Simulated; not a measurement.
# AlLiSi, r2SCAN: a self-consistent calculation at fixed positions

Program: an electronic-structure code (development build), plane waves with its own PAW datasets. The cell matches entry 8103924 of the Crystallography Open Database, at 1.004 times its volume per atom.

## Input

Lengths are in Å, energies in eV and positions fractional. Keys for the starting density, mixing and convergence are left out.

```yaml
crystal:
  lattice:
    - [0.0, 2.96906, 2.96906]
    - [2.96906, 0.0, 2.96906]
    - [2.96906, 2.96906, 0.0]
  atoms:
    - { symbol: Al, position: [0.0, 0.0, 0.0] }
    - { symbol: Li, position: [0.5, 0.5, 0.5] }
    - { symbol: Si, position: [0.25, 0.25, 0.25] }
kpoints:
  mp_grid: { grid: [5, 5, 5], shift: [0.0, 0.0, 0.0] }
magnetization:
  spin_polarized: false
scf:
  occupations: { method: fermi_dirac }
  lower_state_search: "off"
hamiltonian:
  pseudopotentials: { kind: paw }
  xc: r2scan
basis:
  ecutwfc: 500
```

## Result

- Free energy: -1385.3271 eV per cell, -461.7757 eV per atom (its zero depends on the PAW datasets)
- Energy extrapolated to zero smearing: -1385.3254 eV per cell
- Valence electrons: 10
- k-points at the start of the run: 10
- Spin: not polarised

Electrons near each atom are the smooth valence density's integral over a sphere (radii in Å: Al 1.40, Li 1.40, Si 1.40). The spheres may overlap, only waves up to 11 Å⁻¹ are summed, and the values aren't ionic charges.

| Atom | Electrons |
|---|---|
| Al 1 | 2.07 |
| Li 2 | 2.90 |
| Si 3 | 3.47 |

Long-wave Fourier components of the smooth valence density, as its integral over the cell times exp(-iG·r), in electrons:

| h k l | d, Å | Re | Im |
|---|---|---|---|
| 0 1 0 | 3.428 | -1.19 | -1.59 |
| 1 0 0 | 3.428 | -1.19 | -1.59 |
| 0 0 1 | 3.428 | -1.19 | -1.59 |
| 1 1 1 | 3.428 | -1.19 | 1.59 |
| 0 1 1 | 2.969 | 1.20 | 0.00 |
| 1 0 1 | 2.969 | 1.20 | 0.00 |
| 1 1 0 | 2.969 | 1.20 | 0.00 |
| 0 1 -1 | 2.099 | 1.48 | 0.00 |
| 1 0 -1 | 2.099 | 1.48 | 0.00 |
| 1 1 2 | 2.099 | 1.48 | 0.00 |
| 1 2 1 | 2.099 | 1.48 | 0.00 |
| 1 -1 0 | 2.099 | 1.48 | 0.00 |
| 2 1 1 | 2.099 | 1.48 | 0.00 |
| 0 2 1 | 1.790 | -1.60 | -0.22 |

This state isn't known to be the ground state.
